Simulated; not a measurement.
# Ca2Sn2O6, a composed functional: a self-consistent calculation at fixed positions

Program: an electronic-structure code (development build), plane waves with its own PAW datasets. The cell matches entry 1004022 of the Crystallography Open Database, at 1.003 times its volume per atom.

## Input

Lengths are in Å, energies in eV and positions fractional. Keys for the starting density, mixing and convergence are left out.

```yaml
crystal:
  lattice:
    - [6.00608966, 0.0, 0.0]
    - [3.4945732, 4.88477274, 0.0]
    - [3.4945732, 1.79674174, 4.54232553]
  atoms:
    - { symbol: Ca, position: [0.367, 0.367, 0.367] }
    - { symbol: Ca, position: [0.633, 0.633, 0.633] }
    - { symbol: Sn, position: [0.1553, 0.1553, 0.1553] }
    - { symbol: Sn, position: [0.8447, 0.8447, 0.8447] }
    - { symbol: O, position: [0.553, 0.96, 0.2] }
    - { symbol: O, position: [0.2, 0.553, 0.96] }
    - { symbol: O, position: [0.96, 0.2, 0.553] }
    - { symbol: O, position: [0.447, 0.04, 0.8] }
    - { symbol: O, position: [0.8, 0.447, 0.04] }
    - { symbol: O, position: [0.04, 0.8, 0.447] }
kpoints:
  mp_grid: { grid: [4, 4, 4], shift: [0.0, 0.0, 0.0] }
magnetization:
  spin_polarized: false
scf:
  occupations: { method: fermi_dirac, width: 0.048 }
  lower_state_search: "off"
hamiltonian:
  pseudopotentials: { kind: paw }
  xc:
    exchange: { pbe: { weight: 1.0, kappa: 0.862, mu: 0.2312 } }
    correlation: lyp
basis:
  ecutwfc: 420
```

## Result

- Free energy: -19129.1822 eV per cell, -1912.9182 eV per atom (its zero depends on the PAW datasets)
- Energy extrapolated to zero smearing: -19129.1822 eV per cell
- Valence electrons: 84
- k-points at the start of the run: 14
- Spin: not polarised

Electrons near each atom are the smooth valence density's integral over a sphere (radii in Å: Ca 1.40, Sn 1.40, O 0.95). The spheres may overlap, only waves up to 11 Å⁻¹ are summed, and the values aren't ionic charges.

| Atom | Electrons |
|---|---|
| Ca 1 | 8.59 |
| Ca 2 | 8.59 |
| Sn 3 | 12.91 |
| Sn 4 | 12.91 |
| O 5 | 5.78 |
| O 6 | 5.78 |
| O 7 | 5.78 |
| O 8 | 5.78 |
| O 9 | 5.78 |
| O 10 | 5.78 |

Long-wave Fourier components of the smooth valence density, as its integral over the cell times exp(-iG·r), in electrons:

| h k l | d, Å | Re | Im |
|---|---|---|---|
| 1 1 1 | 5.101 | -16.7 | 0.00 |
| 1 0 0 | 4.542 | 5.48 | 0.00 |
| 0 0 1 | 4.542 | 5.48 | 0.00 |
| 0 1 0 | 4.542 | 5.48 | 0.00 |
| 1 1 0 | 4.040 | -13.4 | 0.00 |
| 0 1 1 | 4.040 | -13.4 | 0.00 |
| 1 0 1 | 4.040 | -13.4 | 0.00 |
| 1 2 1 | 2.981 | -20.0 | 0.00 |
| 2 1 1 | 2.981 | -20.0 | 0.00 |
| 1 1 2 | 2.981 | -20.0 | 0.00 |
| 0 1 -1 | 2.746 | 13.6 | 0.00 |
| 1 0 -1 | 2.746 | 13.6 | 0.00 |
| 1 -1 0 | 2.746 | 13.6 | 0.00 |
| 2 2 1 | 2.574 | 6.34 | 0.00 |

This state isn't known to be the ground state.
